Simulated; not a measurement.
# O6Pb2TeMg, r2SCAN: a self-consistent calculation at fixed positions

Program: an electronic-structure code (development build), plane waves with its own PAW datasets. The cell matches entry 1008899 of the Crystallography Open Database, at 1.027 times its volume per atom.

## Input

Lengths are in Å, energies in eV and positions fractional. Keys for the starting density, mixing and convergence are left out.

```yaml
crystal:
  lattice:
    - [0.0, 4.027584, 4.027584]
    - [4.027584, 0.0, 4.027584]
    - [4.027584, 4.027584, 0.0]
  atoms:
    - { symbol: O, position: [0.7393, 0.2607, 0.2607] }
    - { symbol: O, position: [0.2607, 0.7393, 0.2607] }
    - { symbol: O, position: [0.2607, 0.7393, 0.7393] }
    - { symbol: O, position: [0.7393, 0.2607, 0.7393] }
    - { symbol: O, position: [0.2607, 0.2607, 0.7393] }
    - { symbol: O, position: [0.7393, 0.7393, 0.2607] }
    - { symbol: Pb, position: [0.25, 0.25, 0.25] }
    - { symbol: Pb, position: [0.75, 0.75, 0.75] }
    - { symbol: Te, position: [0.5, 0.5, 0.5] }
    - { symbol: Mg, position: [0.0, 0.0, 0.0] }
kpoints:
  mp_grid: { grid: [4, 4, 4], shift: [0.0, 0.0, 0.0] }
magnetization:
  spin_polarized: false
scf:
  occupations: { method: cold, width: 0.0276 }
  lower_state_search: "off"
hamiltonian:
  pseudopotentials: { kind: paw }
  xc: r2scan
basis:
  ecutwfc: 500
```

## Result

- Free energy: -36174.9369 eV per cell, -3617.4937 eV per atom (its zero depends on the PAW datasets)
- Energy extrapolated to zero smearing: -36174.9369 eV per cell
- Valence electrons: 90
- k-points at the start of the run: 8
- Spin: not polarised

Electrons near each atom are the smooth valence density's integral over a sphere (radii in Å: O 0.95, Pb 1.40, Te 1.40, Mg 1.40). The spheres may overlap, only waves up to 11 Å⁻¹ are summed, and the values aren't ionic charges.

| Atom | Electrons |
|---|---|
| O 1 | 5.76 |
| O 2 | 5.76 |
| O 3 | 5.76 |
| O 4 | 5.76 |
| O 5 | 5.76 |
| O 6 | 5.76 |
| Pb 7 | 11.73 |
| Pb 8 | 11.73 |
| Te 9 | 15.32 |
| Mg 10 | 9.44 |

Long-wave Fourier components of the smooth valence density, as its integral over the cell times exp(-iG·r), in electrons:

| h k l | d, Å | Re | Im |
|---|---|---|---|
| 0 0 1 | 4.651 | -5.96 | 0.00 |
| 0 1 0 | 4.651 | -5.96 | 0.00 |
| 1 0 0 | 4.651 | -5.96 | 0.00 |
| 1 1 1 | 4.651 | -5.96 | 0.00 |
| 0 1 1 | 4.028 | 10.7 | 0.00 |
| 1 0 1 | 4.028 | 10.7 | 0.00 |
| 1 1 0 | 4.028 | 10.7 | 0.00 |
| 0 1 -1 | 2.848 | 21.1 | 0.00 |
| 1 0 -1 | 2.848 | 21.1 | 0.00 |
| 1 1 2 | 2.848 | 21.1 | 0.00 |
| 1 2 1 | 2.848 | 21.1 | 0.00 |
| 1 -1 0 | 2.848 | 21.1 | 0.00 |
| 2 1 1 | 2.848 | 21.1 | 0.00 |
| 1 1 -1 | 2.429 | -0.61 | 0.00 |

This state isn't known to be the ground state.
